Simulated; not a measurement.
# Co2ScSn, a composed functional: a self-consistent calculation at fixed positions

Program: an electronic-structure code (development build), plane waves with its own PAW datasets. The cell is strained, with displaced atoms. It was generated, and needn't be a real material.

## Input

Lengths are in Å, energies in eV and positions fractional. Keys for the starting density, mixing and convergence are left out.

```yaml
crystal:
  lattice:
    - [-0.047657, 3.089108, 3.156916]
    - [3.052673, -0.009391, 3.118651]
    - [3.050535, 3.048705, -0.007254]
  atoms:
    - { symbol: Co, position: [0.253353, 0.251888, 0.240051], spin: 3.0 }
    - { symbol: Co, position: [0.747769, 0.729116, 0.762934], spin: 3.0 }
    - { symbol: Sc, position: [0.505764, 0.485528, 0.496523] }
    - { symbol: Sn, position: [0.979175, 0.010144, 0.992213] }
kpoints:
  mp_grid: { grid: [5, 5, 5], shift: [0, 0, 0] }
magnetization:
  spin_polarized: true
scf:
  occupations: { method: fermi_dirac }
hamiltonian:
  pseudopotentials: { kind: paw }
  xc: { exchange: pbesol, correlation: pbesol, exx: { coeff: 0.353 } }
basis:
  ecutwfc: 420
```

## Result

- Free energy: -18316.0865 eV per cell, -4579.0216 eV per atom (its zero depends on the PAW datasets)
- Energy extrapolated to zero smearing: -18316.0839 eV per cell
- Valence electrons: 59
- k-points at the start of the run: 63
- Spin: collinear
- Total spin moment of the cell: about 3.2 μB

Electrons near each atom are the smooth valence density's integral over a sphere (radii in Å: Co 1.39, Sc 1.40, Sn 1.40). The spheres may overlap, only waves up to 11 Å⁻¹ are summed, and the values aren't ionic charges. The spin moments are the program's own, from other spheres that don't overlap.

| Atom | Electrons | Spin moment, μB |
|---|---|---|
| Co 1 | 16.74 | 1.85 |
| Co 2 | 16.76 | 1.85 |
| Sc 3 | 9.79 | -0.27 |
| Sn 4 | 12.59 | 0.02 |

Long-wave Fourier components of the smooth valence density, as the integral over the cell of the density times exp(-iG·r), in electrons:

| h k l | d, Å | Re | Im |
|---|---|---|---|
| 1 0 0 | 3.624 | 1.60 | 1.51 |
| 0 1 0 | 3.566 | 0.17 | -1.38 |
| 0 0 1 | 3.561 | 4.10 | 0.28 |
| 1 1 1 | 3.550 | 2.56 | 0.55 |
| 1 1 0 | 3.141 | -10.6 | -0.52 |
| 0 1 1 | 3.075 | -10.8 | -0.68 |
| 1 0 1 | 3.073 | -10.9 | 1.74 |
| 1 0 -1 | 2.213 | 31.2 | 0.34 |
| 2 1 1 | 2.208 | 31.0 | 2.52 |
| 1 -1 0 | 2.191 | 30.8 | -0.75 |
| 0 1 -1 | 2.186 | 30.7 | 1.07 |
| 1 2 1 | 2.182 | 30.7 | 3.24 |
| 1 1 2 | 2.156 | 30.4 | 2.13 |
| 2 1 0 | 1.902 | 2.95 | 0.98 |

This state isn't known to be the ground state.
